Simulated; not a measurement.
# Se2Co, a composed functional: a self-consistent calculation at fixed positions

Program: an electronic-structure code (development build), plane waves with its own PAW datasets. The cell is a known structure type with other elements put in, at an estimated volume. It was generated, and needn't be a real material.

## Input

Lengths are in Å, energies in eV and positions fractional. Keys for the starting density, mixing and convergence are left out.

```yaml
crystal:
  lattice:
    - [3.037881, 1.774973, 0.0]
    - [3.037881, -1.774973, 0.0]
    - [1.027311, 0.0, -11.249055]
  atoms:
    - { symbol: Se, position: [0.3142, 0.3142, 0.124] }
    - { symbol: Se, position: [0.6858, 0.6858, 0.876] }
    - { symbol: Co, position: [0.0, 0.0, 0.0], spin: 3.0 }
kpoints:
  mp_grid: { grid: [6, 6, 2], shift: [0, 0, 0] }
magnetization:
  spin_polarized: true
scf:
  occupations: { method: fermi_dirac }
hamiltonian:
  pseudopotentials: { kind: paw }
  xc:
    exchange: pbe
    correlation: pbe
    exx: { coeff: 0.259, omega: 0.248 }
basis:
  ecutwfc: 420
```

## Result

- Free energy: -16065.6965 eV per cell, -5355.2322 eV per atom (its zero depends on the PAW datasets)
- Energy extrapolated to zero smearing: -16065.6750 eV per cell
- Valence electrons: 49
- k-points at the start of the run: 26
- Spin: collinear
- Total spin moment of the cell: about 1.0 μB

Electrons near each atom are the smooth valence density's integral over a sphere (radii in Å: Se 1.40, Co 1.39). The spheres may overlap, only waves up to 11 Å⁻¹ are summed, and the values aren't ionic charges. The spin moments are the program's own, from other spheres that don't overlap.

| Atom | Electrons | Spin moment, μB |
|---|---|---|
| Se 1 | 14.94 | -0.30 |
| Se 2 | 14.94 | -0.30 |
| Co 3 | 16.60 | 1.93 |

Long-wave Fourier components of the smooth valence density, as the integral over the cell of the density times exp(-iG·r), in electrons:

| h k l | d, Å | Re | Im |
|---|---|---|---|
| 0 0 1 | 11.249 | 38.5 | 0.00 |
| 0 0 2 | 5.625 | 15.7 | 0.00 |
| 0 0 3 | 3.750 | -3.20 | 0.00 |
| 1 0 0 | 3.062 | 4.01 | 0.00 |
| 0 1 0 | 3.062 | 4.01 | 0.00 |
| 1 1 0 | 3.025 | -2.50 | 0.00 |
| 1 1 1 | 2.990 | 12.8 | 0.00 |
| 0 1 1 | 2.989 | -7.57 | 0.00 |
| 1 0 1 | 2.989 | -7.57 | 0.00 |
| 0 1 -1 | 2.921 | 20.2 | 0.00 |
| 1 0 -1 | 2.921 | 20.2 | 0.00 |
| 1 1 -1 | 2.857 | -8.79 | 0.00 |
| 0 0 4 | 2.812 | -8.68 | 0.00 |
| 1 1 2 | 2.772 | 26.6 | 0.00 |

This state isn't known to be the ground state.
